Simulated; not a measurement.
# BiCd, a composed functional: a self-consistent calculation at fixed positions

Program: an electronic-structure code (development build), plane waves with its own PAW datasets. The cell is a known structure type with other elements put in, at an estimated volume. It was generated, and needn't be a real material.

## Input

Lengths are in Å, energies in eV and positions fractional. Keys for the starting density, mixing and convergence are left out.

```yaml
crystal:
  lattice:
    - [0.0, 3.132889, 3.132889]
    - [3.132889, 0.0, 3.132889]
    - [3.132889, 3.132889, 0.0]
  atoms:
    - { symbol: Bi, position: [0.0, 0.0, 0.0] }
    - { symbol: Cd, position: [0.5, 0.5, 0.5] }
kpoints:
  mp_grid: { grid: [5, 5, 5], shift: [0.0, 0.0, 0.0] }
magnetization:
  spin_polarized: false
scf:
  occupations: { method: fermi_dirac }
  lower_state_search: "off"
hamiltonian:
  pseudopotentials: { kind: paw }
  xc: { exchange: { pbe: 0.78, b88: 0.22 }, correlation: pbe }
basis:
  ecutwfc: 420
```

## Result

- Free energy: -20664.7937 eV per cell, -10332.3969 eV per atom (its zero depends on the PAW datasets)
- Energy extrapolated to zero smearing: -20664.7815 eV per cell
- Valence electrons: 35
- k-points at the start of the run: 10
- Spin: not polarised

Electrons near each atom are the smooth valence density's integral over a sphere (radii in Å: Bi 1.40, Cd 1.40). The spheres may overlap, only waves up to 11 Å⁻¹ are summed, and the values aren't ionic charges.

| Atom | Electrons |
|---|---|
| Bi 1 | 12.78 |
| Cd 2 | 18.67 |

Long-wave Fourier components of the smooth valence density, as its integral over the cell times exp(-iG·r), in electrons:

| h k l | d, Å | Re | Im |
|---|---|---|---|
| 0 0 1 | 3.618 | -5.59 | 0.00 |
| 0 1 0 | 3.618 | -5.59 | 0.00 |
| 1 0 0 | 3.618 | -5.59 | 0.00 |
| 1 1 1 | 3.618 | -5.59 | 0.00 |
| 0 1 1 | 3.133 | 22.0 | 0.00 |
| 1 0 1 | 3.133 | 22.0 | 0.00 |
| 1 1 0 | 3.133 | 22.0 | 0.00 |
| 0 1 -1 | 2.215 | 15.6 | 0.00 |
| 1 0 -1 | 2.215 | 15.6 | 0.00 |
| 1 1 2 | 2.215 | 15.6 | 0.00 |
| 1 -1 0 | 2.215 | 15.6 | 0.00 |
| 1 2 1 | 2.215 | 15.6 | 0.00 |
| 2 1 1 | 2.215 | 15.6 | 0.00 |
| 1 1 -1 | 1.889 | -4.68 | 0.00 |

This state isn't known to be the ground state.
